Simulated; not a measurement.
# CoBr2O2H4, PBE: a self-consistent calculation at fixed positions

Program: an electronic-structure code (development build), plane waves with its own PAW datasets. The cell is a known structure type with other elements put in, at an estimated volume. It was generated, and needn't be a real material.

## Input

Lengths are in Å, energies in eV and positions fractional. Keys for the starting density, mixing and convergence are left out.

```yaml
crystal:
  lattice:
    - [3.794583, 4.458944, 0.0]
    - [3.794583, -4.458944, 0.0]
    - [0.490806, 0.0, -3.688204]
  atoms:
    - { symbol: Co, position: [0.0, 0.0, 0.0] }
    - { symbol: Br, position: [0.2373, 0.2373, 0.4418] }
    - { symbol: Br, position: [0.7627, 0.7627, 0.5582] }
    - { symbol: O, position: [0.2378, 0.7622, 0.0] }
    - { symbol: O, position: [0.7622, 0.2378, 0.0] }
    - { symbol: H, position: [0.376155, 0.759709, 0.818848] }
    - { symbol: H, position: [0.240291, 0.623845, 0.181152] }
    - { symbol: H, position: [0.623845, 0.240291, 0.181152] }
    - { symbol: H, position: [0.759709, 0.376155, 0.818848] }
kpoints:
  mp_grid: { grid: [3, 3, 5], shift: [0.5, 0.5, 0.0] }
magnetization:
  spin_polarized: false
scf:
  occupations: { method: fermi_dirac, width: 0.013 }
  lower_state_search: "off"
hamiltonian:
  pseudopotentials: { kind: paw }
  xc: pbe
basis:
  ecutwfc: 420
```

## Result

- Free energy: -11891.7510 eV per cell, -1321.3057 eV per atom (its zero depends on the PAW datasets)
- Energy extrapolated to zero smearing: -11891.7495 eV per cell
- Valence electrons: 47
- k-points at the start of the run: 16
- Spin: not polarised

Electrons near each atom are the smooth valence density's integral over a sphere (radii in Å: Co 1.39, Br 1.40, O 0.95, H 0.66). The spheres may overlap, only waves up to 11 Å⁻¹ are summed, and the values aren't ionic charges.

| Atom | Electrons |
|---|---|
| Co 1 | 16.28 |
| Br 2 | 6.08 |
| Br 3 | 6.08 |
| O 4 | 5.92 |
| O 5 | 5.92 |
| H 6 | 0.94 |
| H 7 | 0.94 |
| H 8 | 0.94 |
| H 9 | 0.94 |

Long-wave Fourier components of the smooth valence density, as its integral over the cell times exp(-iG·r), in electrons:

| h k l | d, Å | Re | Im |
|---|---|---|---|
| 1 0 0 | 5.750 | 16.1 | 0.00 |
| 0 1 0 | 5.750 | 16.1 | 0.00 |
| 1 -1 0 | 4.459 | 11.3 | 0.00 |
| 1 1 0 | 3.761 | 17.4 | 0.00 |
| 0 0 1 | 3.688 | 17.4 | 0.00 |
| 0 1 1 | 3.257 | 10.3 | 0.00 |
| 1 0 1 | 3.257 | 10.3 | 0.00 |
| 0 1 -1 | 2.971 | 14.7 | 0.00 |
| 1 0 -1 | 2.971 | 14.7 | 0.00 |
| 2 0 0 | 2.875 | -2.44 | 0.00 |
| 0 2 0 | 2.875 | -2.44 | 0.00 |
| 1 -1 1 | 2.842 | -1.82 | 0.00 |
| 1 -1 -1 | 2.842 | -1.82 | 0.00 |
| 1 1 1 | 2.826 | 26.7 | 0.00 |

This state isn't known to be the ground state.
